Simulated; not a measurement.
# P2Li2S8Zn2, PBE: a self-consistent calculation at fixed positions

Program: an electronic-structure code (development build), plane waves with its own PAW datasets. The cell is a slab in vacuum. It was generated, and needn't be a real material.

## Input

Lengths are in Å, energies in eV and positions fractional. Keys for the starting density, mixing and convergence are left out.

```yaml
crystal:
  lattice:
    - [5.660139, 0.0, 0.0]
    - [0.003279, 5.583061, 0.0]
    - [0.0, 0.0, 24.83285961]
  atoms:
    - { symbol: P, position: [0.937853, 0.565558, 0.43889706] }
    - { symbol: P, position: [0.420952, 0.053635, 0.61419002] }
    - { symbol: Li, position: [0.424744, 0.574799, 0.35243362] }
    - { symbol: Li, position: [0.926999, 0.045381, 0.52298566] }
    - { symbol: S, position: [0.693631, 0.357213, 0.48057768] }
    - { symbol: S, position: [0.183448, 0.868174, 0.65229567] }
    - { symbol: S, position: [0.144878, 0.361648, 0.38464839] }
    - { symbol: S, position: [0.690014, 0.85135, 0.56419204] }
    - { symbol: S, position: [0.118032, 0.837354, 0.46616504] }
    - { symbol: S, position: [0.613175, 0.27082, 0.65771159] }
    - { symbol: S, position: [0.709656, 0.840305, 0.39323923] }
    - { symbol: S, position: [0.142063, 0.285616, 0.57088084] }
    - { symbol: Zn, position: [0.950228, 0.036191, 0.34228841] }
    - { symbol: Zn, position: [0.48595, 0.556177, 0.5180818] }
kpoints:
  mp_grid: { grid: [3, 3, 1], shift: [0.0, 0.0, 0.0] }
magnetization:
  spin_polarized: false
scf:
  occupations: { method: gaussian, width: 0.0712 }
  lower_state_search: "off"
hamiltonian:
  pseudopotentials: { kind: paw }
  xc: pbe
efield:
  axis: 3
  dipole_correction: true
  amplitude: -0.133
basis:
  ecutwfc: 420
```

## Result

- Free energy: -15775.4750 eV per cell, -1126.8196 eV per atom (its zero depends on the PAW datasets)
- Energy extrapolated to zero smearing: -15775.4555 eV per cell
- Valence electrons: 88
- k-points at the start of the run: 5
- Spin: not polarised

Electrons near each atom are the smooth valence density's integral over a sphere (radii in Å: P 1.39, Li 1.40, S 1.32, Zn 1.40). The spheres may overlap, only waves up to 11 Å⁻¹ are summed, and the values aren't ionic charges.

| Atom | Electrons |
|---|---|
| P 1 | 5.32 |
| P 2 | 5.38 |
| Li 3 | 2.80 |
| Li 4 | 3.84 |
| S 5 | 5.82 |
| S 6 | 5.36 |
| S 7 | 5.45 |
| S 8 | 5.38 |
| S 9 | 5.54 |
| S 10 | 5.35 |
| S 11 | 5.39 |
| S 12 | 5.19 |
| Zn 13 | 11.23 |
| Zn 14 | 11.73 |

Long-wave Fourier components of the smooth valence density, as its integral over the cell times exp(-iG·r), in electrons:

| h k l | d, Å | Re | Im |
|---|---|---|---|
| 0 0 1 | 24.833 | -69.6 | -3.92 |
| 0 0 2 | 12.416 | 28.8 | 4.29 |
| 0 0 3 | 8.278 | 4.50 | -0.15 |
| 0 0 4 | 6.208 | -11.3 | -6.10 |
| 1 0 0 | 5.660 | 3.05 | 3.50 |
| 0 1 0 | 5.583 | 4.24 | 0.64 |
| 1 0 1 | 5.519 | 4.53 | -16.7 |
| 1 0 -1 | 5.519 | -4.43 | 10.3 |
| 0 1 1 | 5.447 | 3.18 | -3.56 |
| 0 1 -1 | 5.447 | -0.78 | -0.87 |
| 1 0 2 | 5.150 | -12.2 | 19.6 |
| 1 0 -2 | 5.150 | -0.88 | -14.2 |
| 0 1 2 | 5.092 | -15.6 | 5.10 |
| 0 1 -2 | 5.092 | -9.18 | 5.41 |

This state isn't known to be the ground state.
